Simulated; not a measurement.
# CeB6, a composed functional: a self-consistent calculation at fixed positions

Program: an electronic-structure code (development build), plane waves with its own PAW datasets. The cell matches entry 2101693 of the Crystallography Open Database, at 1.043 times its volume per atom.

## Input

Lengths are in Å, energies in eV and positions fractional. Keys for the starting density, mixing and convergence are left out.

```yaml
crystal:
  lattice:
    - [4.19707973, 0.0, 0.0]
    - [0.0, 4.19707973, 0.0]
    - [0.0, 0.0, 4.19707973]
  atoms:
    - { symbol: Ce, position: [0.5, 0.5, 0.5] }
    - { symbol: B, position: [0.0, 0.0, 0.2973] }
    - { symbol: B, position: [0.0, 0.0, 0.7027] }
    - { symbol: B, position: [0.2973, 0.0, 0.0] }
    - { symbol: B, position: [0.7027, 0.0, 0.0] }
    - { symbol: B, position: [0.0, 0.2973, 0.0] }
    - { symbol: B, position: [0.0, 0.7027, 0.0] }
kpoints:
  mp_grid: { grid: [4, 4, 4], shift: [0.0, 0.0, 0.0] }
magnetization:
  spin_polarized: false
scf:
  occupations: { method: gaussian, width: 0.0863 }
  lower_state_search: "off"
hamiltonian:
  pseudopotentials: { kind: paw }
  xc: { exchange: { pbe: 0.74, rpbe: 0.26 }, correlation: lda }
basis:
  ecutwfc: 420
```

## Result

- Free energy: -7608.2316 eV per cell, -1086.8902 eV per atom (its zero depends on the PAW datasets)
- Energy extrapolated to zero smearing: -7608.2184 eV per cell
- Valence electrons: 30
- k-points at the start of the run: 10
- Spin: not polarised

Electrons near each atom are the smooth valence density's integral over a sphere (radii in Å: Ce 1.40, B 1.15). The spheres may overlap, only waves up to 11 Å⁻¹ are summed, and the values aren't ionic charges.

| Atom | Electrons |
|---|---|
| Ce 1 | 9.29 |
| B 2 | 3.54 |
| B 3 | 3.54 |
| B 4 | 3.54 |
| B 5 | 3.54 |
| B 6 | 3.54 |
| B 7 | 3.54 |

Long-wave Fourier components of the smooth valence density, as its integral over the cell times exp(-iG·r), in electrons:

| h k l | d, Å | Re | Im |
|---|---|---|---|
| 0 0 1 | 4.197 | 0.02 | 0.00 |
| 0 1 0 | 4.197 | 0.02 | 0.00 |
| 1 0 0 | 4.197 | 0.02 | 0.00 |
| 0 1 1 | 2.968 | 5.65 | 0.00 |
| 0 1 -1 | 2.968 | 5.65 | 0.00 |
| 1 0 1 | 2.968 | 5.65 | 0.00 |
| 1 0 -1 | 2.968 | 5.65 | 0.00 |
| 1 1 0 | 2.968 | 5.65 | 0.00 |
| 1 -1 0 | 2.968 | 5.65 | 0.00 |
| 1 1 1 | 2.423 | -4.82 | 0.00 |
| 1 1 -1 | 2.423 | -4.82 | 0.00 |
| 1 -1 1 | 2.423 | -4.82 | 0.00 |
| 1 -1 -1 | 2.423 | -4.82 | 0.00 |
| 0 0 2 | 2.099 | 3.49 | 0.00 |

This state isn't known to be the ground state.
